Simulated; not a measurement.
# K2Zn2As2, a composed functional: a self-consistent calculation at fixed positions

Program: an electronic-structure code (development build), plane waves with its own PAW datasets. The cell is strained, with displaced atoms. It was generated, and needn't be a real material.

## Input

Lengths are in Å, energies in eV and positions fractional. Keys for the starting density, mixing and convergence are left out.

```yaml
crystal:
  lattice:
    - [4.156745, -0.039315, -0.003368]
    - [-2.11242, 3.619727, 0.009053]
    - [-0.008148, 0.020587, 10.058739]
  atoms:
    - { symbol: K, position: [0.970434, 0.979291, 0.996161] }
    - { symbol: K, position: [0.007589, 0.99654, 0.502224] }
    - { symbol: Zn, position: [0.304398, 0.677569, 0.75549] }
    - { symbol: Zn, position: [0.695034, 0.331226, 0.239247] }
    - { symbol: As, position: [0.338029, 0.664983, 0.244034] }
    - { symbol: As, position: [0.687874, 0.35109, 0.745765] }
kpoints:
  mp_grid: { grid: [5, 5, 2], shift: [0.5, 0.0, 0.5] }
magnetization:
  spin_polarized: false
scf:
  occupations: { method: fermi_dirac }
  lower_state_search: "off"
hamiltonian:
  pseudopotentials: { kind: paw }
  xc: { exchange: { rpw86: 0.16, b88: 0.84 }, correlation: pbe }
basis:
  ecutwfc: 420
```

## Result

- Free energy: -19494.7473 eV per cell, -3249.1245 eV per atom (its zero depends on the PAW datasets)
- Energy extrapolated to zero smearing: -19494.7469 eV per cell
- Valence electrons: 72
- k-points at the start of the run: 25
- Spin: not polarised

Electrons near each atom are the smooth valence density's integral over a sphere (radii in Å: K 1.40, Zn 1.40, As 1.40). The spheres may overlap, only waves up to 11 Å⁻¹ are summed, and the values aren't ionic charges.

| Atom | Electrons |
|---|---|
| K 1 | 7.85 |
| K 2 | 7.85 |
| Zn 3 | 11.49 |
| Zn 4 | 11.44 |
| As 5 | 14.23 |
| As 6 | 14.29 |

Long-wave Fourier components of the smooth valence density, as the integral over the cell of the density times exp(-iG·r), in electrons:

| h k l | d, Å | Re | Im |
|---|---|---|---|
| 0 0 1 | 10.059 | 1.34 | 0.33 |
| 0 0 2 | 5.029 | -32.5 | -2.20 |
| 1 -1 0 | 3.629 | -12.0 | -0.10 |
| 0 1 0 | 3.600 | -9.38 | 1.75 |
| 1 0 0 | 3.570 | -4.83 | 1.63 |
| 1 -1 -1 | 3.418 | -6.57 | 1.86 |
| 1 -1 1 | 3.410 | 5.26 | 0.31 |
| 0 1 1 | 3.393 | 1.86 | 0.66 |
| 0 1 -1 | 3.385 | -2.87 | 1.22 |
| 1 0 1 | 3.365 | -3.10 | 2.77 |
| 1 0 -1 | 3.364 | 2.10 | -0.86 |
| 0 0 3 | 3.353 | -3.08 | 0.46 |
| 1 -1 -2 | 2.948 | 32.0 | -1.13 |
| 1 -1 2 | 2.938 | 29.8 | 1.00 |

This state isn't known to be the ground state.
